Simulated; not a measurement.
# K2Se4Nb2, PBE with spin-orbit coupling: a self-consistent calculation at fixed positions

Program: an electronic-structure code (development build), plane waves with its own PAW datasets. The cell is strained, with displaced atoms. It was generated, and needn't be a real material.

## Input

Lengths are in Å, energies in eV and positions fractional. Keys for the starting density, mixing and convergence are left out.

```yaml
crystal:
  lattice:
    - [3.490183, 0.06231, -0.06093]
    - [-1.69113, 2.959178, 0.015357]
    - [-0.298346, -0.08542, 17.240792]
  atoms:
    - { symbol: K, position: [0.02174, 0.016557, 0.001293] }
    - { symbol: K, position: [0.025406, 0.997647, 0.496943] }
    - { symbol: Se, position: [0.319721, 0.642902, 0.14748] }
    - { symbol: Se, position: [0.66337, 0.33304, 0.650082] }
    - { symbol: Se, position: [0.357337, 0.666242, 0.346527] }
    - { symbol: Se, position: [0.662978, 0.295678, 0.842306] }
    - { symbol: Nb, position: [0.999231, 0.015406, 0.250774], spin: 1, spin_axis: [-0.0173, -0.00495, 0.99984] }
    - { symbol: Nb, position: [0.018925, 0.993761, 0.746588], spin: 1, spin_axis: [-0.0173, -0.00495, 0.99984] }
kpoints:
  mp_grid: { grid: [6, 6, 1], shift: [0.5, 0.0, 0.0] }
magnetization:
  noncollinear: true
  spin_orbit: true
scf:
  occupations: { method: fermi_dirac, width: 0.111 }
hamiltonian:
  pseudopotentials: { kind: paw_fr }
  xc: pbe
basis:
  ecutwfc: 420
```

## Result

- Free energy: -34066.5384 eV per cell, -4258.3173 eV per atom (its zero depends on the PAW datasets)
- Energy extrapolated to zero smearing: -34066.5273 eV per cell
- Valence electrons: 108
- k-points at the start of the run: 36
- Spin: spinor wavefunctions, with every site's spin moment under 0.01 μB

Electrons near each atom are the smooth valence density's integral over a sphere (radii in Å: K 1.40, Se 1.40, Nb 1.40). The spheres may overlap, only waves up to 11 Å⁻¹ are summed, and the values aren't ionic charges.

| Atom | Electrons |
|---|---|
| K 1 | 7.89 |
| K 2 | 7.88 |
| Se 3 | 15.16 |
| Se 4 | 15.22 |
| Se 5 | 15.24 |
| Se 6 | 15.22 |
| Nb 7 | 11.35 |
| Nb 8 | 11.44 |

Long-wave Fourier components of the smooth valence density, as its integral over the cell times exp(-iG·r), in electrons:

| h k l | d, Å | Re | Im |
|---|---|---|---|
| 0 0 1 | 17.232 | -0.47 | 0.15 |
| 0 0 2 | 8.616 | -27.9 | -1.10 |
| 0 0 3 | 5.744 | 0.83 | -2.35 |
| 0 0 4 | 4.308 | -9.52 | -2.58 |
| 0 0 5 | 3.446 | -0.44 | -0.56 |
| 1 0 0 | 3.060 | 0.91 | -2.05 |
| 1 0 -1 | 3.031 | 30.8 | -1.13 |
| 1 0 1 | 2.995 | -28.2 | -1.51 |
| 0 1 0 | 2.989 | 2.72 | -2.79 |
| 1 -1 0 | 2.966 | 1.93 | 0.88 |
| 0 1 -1 | 2.949 | -29.4 | -3.86 |
| 0 1 1 | 2.940 | 30.0 | 1.81 |
| 1 -1 -1 | 2.936 | -33.5 | 5.36 |
| 1 0 -2 | 2.916 | 5.41 | 0.27 |

This state isn't known to be the ground state.
